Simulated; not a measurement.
# Au7K4Ge2, r2SCAN: a self-consistent calculation at fixed positions

Program: an electronic-structure code (development build), plane waves with its own PAW datasets. The cell is strained, with displaced atoms. It was generated, and needn't be a real material.

## Input

Lengths are in Å, energies in eV and positions fractional. Keys for the starting density, mixing and convergence are left out.

```yaml
crystal:
  lattice:
    - [6.451643, -0.121491, -0.195704]
    - [-3.331035, 5.862937, 0.20903]
    - [-0.213874, -3.681817, 9.402456]
  atoms:
    - { symbol: Au, position: [0.964037, 0.973019, 0.013415] }
    - { symbol: K, position: [0.15382, 0.353349, 0.56996] }
    - { symbol: K, position: [0.79171, 0.605164, 0.468721] }
    - { symbol: Au, position: [0.803336, 0.008346, 0.805986] }
    - { symbol: Au, position: [0.829634, 0.577026, 0.765107] }
    - { symbol: Au, position: [0.186582, 0.891197, 0.751561] }
    - { symbol: Au, position: [0.189022, 0.025024, 0.210947] }
    - { symbol: Au, position: [0.846621, 0.082157, 0.257442] }
    - { symbol: Au, position: [0.234422, 0.475638, 0.264371] }
    - { symbol: Ge, position: [0.4297, 0.922172, 0.354395] }
    - { symbol: Ge, position: [0.541033, 0.05493, 0.627996] }
    - { symbol: K, position: [0.323976, 0.635598, 0.940254] }
    - { symbol: K, position: [0.706819, 0.40398, 0.059525] }
kpoints:
  mp_grid: { grid: [4, 4, 2], shift: [0.5, 0.5, 0.0] }
magnetization:
  spin_polarized: false
scf:
  occupations: { method: fermi_dirac }
  lower_state_search: "off"
hamiltonian:
  pseudopotentials: { kind: paw }
  xc: r2scan
basis:
  ecutwfc: 500
```

## Result

- Free energy: -106920.4102 eV per cell, -8224.6469 eV per atom (its zero depends on the PAW datasets)
- Energy extrapolated to zero smearing: -106920.3580 eV per cell
- Valence electrons: 197
- k-points at the start of the run: 16
- Spin: not polarised

Electrons near each atom are the smooth valence density's integral over a sphere (radii in Å: Au 1.40, K 1.40, Ge 1.40). The spheres may overlap, only waves up to 11 Å⁻¹ are summed, and the values aren't ionic charges.

| Atom | Electrons |
|---|---|
| Au 1 | 18.32 |
| K 2 | 7.83 |
| K 3 | 7.84 |
| Au 4 | 17.98 |
| Au 5 | 18.13 |
| Au 6 | 18.17 |
| Au 7 | 18.29 |
| Au 8 | 18.07 |
| Au 9 | 17.96 |
| Ge 10 | 12.98 |
| Ge 11 | 12.86 |
| K 12 | 7.82 |
| K 13 | 7.82 |

Long-wave Fourier components of the smooth valence density, as the integral over the cell of the density times exp(-iG·r), in electrons:

| h k l | d, Å | Re | Im |
|---|---|---|---|
| 0 0 1 | 9.459 | 10.3 | -1.09 |
| 1 -1 0 | 5.682 | 2.09 | 2.80 |
| 0 1 -1 | 5.638 | 32.8 | 6.89 |
| 0 1 0 | 5.437 | 46.5 | 8.31 |
| 1 0 0 | 5.410 | 30.0 | -0.15 |
| 1 0 -1 | 5.226 | 52.0 | 5.11 |
| 1 -1 1 | 5.176 | 53.7 | -11.5 |
| 0 0 2 | 4.729 | -54.8 | 4.63 |
| 1 -1 -1 | 4.613 | -1.91 | 10.2 |
| 0 1 -2 | 4.409 | -3.25 | 1.16 |
| 1 0 1 | 4.301 | -3.91 | 8.78 |
| 0 1 1 | 4.133 | -11.1 | 2.31 |
| 1 0 -2 | 4.035 | -6.78 | 12.8 |
| 1 -1 2 | 3.892 | -7.81 | -4.56 |

This state isn't known to be the ground state.
